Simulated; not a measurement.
# Cs2Hg2F5, a composed functional: a self-consistent calculation at fixed positions

Program: an electronic-structure code (development build), plane waves with its own PAW datasets. The cell is a crystal's, with a point defect. It was generated, and needn't be a real material.

## Input

Lengths are in Å, energies in eV and positions fractional. Keys for the starting density, mixing and convergence are left out.

```yaml
crystal:
  lattice:
    - [8.994191, -0.168708, 0.025192]
    - [-0.084354, 4.673141, 0.001975]
    - [0.012596, 0.001975, 4.625016]
  atoms:
    - { symbol: Cs, position: [0.001849, 0.993578, 0.011262] }
    - { symbol: Cs, position: [0.490656, 0.00451, 0.011593] }
    - { symbol: Hg, position: [0.246104, 0.500608, 0.494579] }
    - { symbol: Hg, position: [0.742087, 0.501203, 0.507076] }
    - { symbol: F, position: [0.005838, 0.49405, 0.495199] }
    - { symbol: F, position: [0.501446, 0.482005, 0.500137] }
    - { symbol: F, position: [0.254117, 0.989316, 0.499249] }
    - { symbol: F, position: [0.755024, 0.998116, 0.515546] }
    - { symbol: F, position: [0.753287, 0.515333, 0.990406] }
kpoints:
  mp_grid: { grid: [2, 4, 4], shift: [0.5, 0.0, 0.0] }
magnetization:
  spin_polarized: false
scf:
  occupations: { method: fermi_dirac }
  lower_state_search: "off"
hamiltonian:
  pseudopotentials: { kind: paw }
  xc: { exchange: pbe, correlation: none }
basis:
  ecutwfc: 420
```

## Result

- Free energy: -42540.8428 eV per cell, -4726.7603 eV per atom (its zero depends on the PAW datasets)
- Energy extrapolated to zero smearing: -42540.8192 eV per cell
- Valence electrons: 93
- k-points at the start of the run: 16
- Spin: not polarised

Electrons near each atom are the smooth valence density's integral over a sphere (radii in Å: Cs 1.40, Hg 1.40, F 0.96). The spheres may overlap, only waves up to 11 Å⁻¹ are summed, and the values aren't ionic charges.

| Atom | Electrons |
|---|---|
| Cs 1 | 6.67 |
| Cs 2 | 6.67 |
| Hg 3 | 18.50 |
| Hg 4 | 18.43 |
| F 5 | 6.66 |
| F 6 | 6.66 |
| F 7 | 6.64 |
| F 8 | 6.64 |
| F 9 | 6.65 |

Long-wave Fourier components of the smooth valence density, as its integral over the cell times exp(-iG·r), in electrons:

| h k l | d, Å | Re | Im |
|---|---|---|---|
| 1 0 0 | 8.990 | -0.27 | 6.15 |
| 0 1 0 | 4.671 | -27.5 | 0.40 |
| 0 0 1 | 4.625 | -40.5 | 0.17 |
| 2 0 0 | 4.495 | -27.5 | -1.41 |
| 1 -1 0 | 4.208 | 0.61 | -7.17 |
| 1 0 1 | 4.122 | -1.74 | 6.02 |
| 1 0 -1 | 4.103 | 2.73 | 6.41 |
| 1 1 0 | 4.084 | -0.06 | -5.51 |
| 2 -1 0 | 3.300 | 16.6 | 5.21 |
| 0 1 1 | 3.288 | 27.9 | 0.60 |
| 0 1 -1 | 3.285 | 28.0 | 1.13 |
| 2 0 1 | 3.232 | 27.4 | 0.70 |
| 2 0 -1 | 3.214 | 27.3 | 3.98 |
| 2 1 0 | 3.181 | 15.7 | 1.22 |

This state isn't known to be the ground state.
